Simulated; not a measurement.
# O2, PBE: a self-consistent calculation at fixed positions

Program: an electronic-structure code (development build), plane waves with its own PAW datasets. The system is an isolated atom, molecule or cluster in a periodic box.

## Input

Lengths are in Å, energies in eV and positions fractional. Keys for the starting density, mixing and convergence are left out.

```yaml
crystal:
  lattice:
    - [12.826802, 0.0, 0.0]
    - [0.0, 10.664587, 0.0]
    - [0.0, 0.0, 9.692242]
  atoms:
    - { symbol: O, position: [0.17237, 0.678104, 0.645642] }
    - { symbol: O, position: [0.291793, 0.629969, 0.712025] }
kpoints:
  mp_grid: { grid: [1, 1, 1], shift: [0.0, 0.0, 0.0] }
magnetization:
  spin_polarized: false
scf:
  occupations: { method: fermi_dirac }
  lower_state_search: "off"
hamiltonian:
  pseudopotentials: { kind: paw }
  xc: pbe
basis:
  ecutwfc: 420
```

## Result

- Free energy: -1125.6344 eV per cell, -562.8172 eV per atom (its zero depends on the PAW datasets)
- Energy extrapolated to zero smearing: -1125.4957 eV per cell
- Valence electrons: 12
- k-points at the start of the run: 1
- Spin: not polarised

Electrons near each atom are the smooth valence density's integral over a sphere (radii in Å: O 0.95). The spheres may overlap, only waves up to 11 Å⁻¹ are summed, and the values aren't ionic charges.

| Atom | Electrons |
|---|---|
| O 1 | 5.08 |
| O 2 | 5.08 |

Long-wave Fourier components of the smooth valence density, as its integral over the cell times exp(-iG·r), in electrons:

| h k l | d, Å | Re | Im |
|---|---|---|---|
| 1 0 0 | 12.827 | 1.23 | -10.9 |
| 0 1 0 | 10.665 | -6.52 | 9.46 |
| 0 0 1 | 9.692 | -4.89 | 10.2 |
| 1 1 0 | 8.200 | 8.38 | 7.28 |
| 1 -1 0 | 8.200 | -8.71 | 4.65 |
| 1 0 1 | 7.733 | 8.03 | 5.03 |
| 1 0 -1 | 7.733 | -10.5 | 3.66 |
| 0 1 1 | 7.173 | -5.56 | -9.69 |
| 0 1 -1 | 7.173 | 10.4 | 1.63 |
| 2 0 0 | 6.413 | -7.90 | -1.81 |
| 1 1 1 | 6.260 | -9.15 | 3.96 |
| 1 1 -1 | 6.260 | 2.90 | -10.6 |
| 1 -1 1 | 6.260 | -0.35 | -8.18 |
| 1 -1 -1 | 6.260 | 8.40 | 6.17 |

This state isn't known to be the ground state.
